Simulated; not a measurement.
# LaBSe2Ru2, a composed functional: a self-consistent calculation at fixed positions

Program: an electronic-structure code (development build), plane waves with its own PAW datasets. The cell is a known structure type with other elements put in, at an estimated volume. It was generated, and needn't be a real material.

## Input

Lengths are in Å, energies in eV and positions fractional. Keys for the starting density, mixing and convergence are left out.

```yaml
crystal:
  lattice:
    - [4.478816, 0.0, 0.0]
    - [0.0, 4.478816, 0.0]
    - [0.0, 0.0, 6.022069]
  atoms:
    - { symbol: La, position: [0.0, 0.0, 0.5] }
    - { symbol: B, position: [0.0, 0.0, 0.0] }
    - { symbol: Se, position: [0.5, 0.5, 0.2537] }
    - { symbol: Se, position: [0.5, 0.5, 0.7463] }
    - { symbol: Ru, position: [0.0, 0.5, 0.0] }
    - { symbol: Ru, position: [0.5, 0.0, 0.0] }
kpoints:
  mp_grid: { grid: [4, 4, 3], shift: [0.0, 0.0, 0.5] }
magnetization:
  spin_polarized: false
scf:
  occupations: { method: cold, width: 0.0122 }
  lower_state_search: "off"
hamiltonian:
  pseudopotentials: { kind: paw }
  xc:
    exchange: { pbe: { weight: 1.0, kappa: 1.182, mu: 0.1889 } }
    correlation: pbe
basis:
  ecutwfc: 420
```

## Result

- Free energy: -29013.6585 eV per cell, -4835.6098 eV per atom (its zero depends on the PAW datasets)
- Energy extrapolated to zero smearing: -29013.6585 eV per cell
- Valence electrons: 78
- k-points at the start of the run: 12
- Spin: not polarised

Electrons near each atom are the smooth valence density's integral over a sphere (radii in Å: La 1.40, B 1.15, Se 1.40, Ru 1.40). The spheres may overlap, only waves up to 11 Å⁻¹ are summed, and the values aren't ionic charges.

| Atom | Electrons |
|---|---|
| La 1 | 8.07 |
| B 2 | 2.72 |
| Se 3 | 15.03 |
| Se 4 | 15.03 |
| Ru 5 | 15.04 |
| Ru 6 | 15.04 |

Long-wave Fourier components of the smooth valence density, as its integral over the cell times exp(-iG·r), in electrons:

| h k l | d, Å | Re | Im |
|---|---|---|---|
| 0 0 1 | 6.022 | 21.6 | 0.00 |
| 0 1 0 | 4.479 | -17.7 | 0.00 |
| 1 0 0 | 4.479 | -17.7 | 0.00 |
| 0 1 1 | 3.594 | -2.78 | 0.00 |
| 0 1 -1 | 3.594 | -2.78 | 0.00 |
| 1 0 1 | 3.594 | -2.78 | 0.00 |
| 1 0 -1 | 3.594 | -2.78 | 0.00 |
| 1 1 0 | 3.167 | 7.92 | 0.00 |
| 1 -1 0 | 3.167 | 7.92 | 0.00 |
| 0 0 2 | 3.011 | 2.67 | 0.00 |
| 1 1 1 | 2.803 | -20.9 | 0.00 |
| 1 1 -1 | 2.803 | -20.9 | 0.00 |
| 1 -1 1 | 2.803 | -20.9 | 0.00 |
| 1 -1 -1 | 2.803 | -20.9 | 0.00 |

This state isn't known to be the ground state.
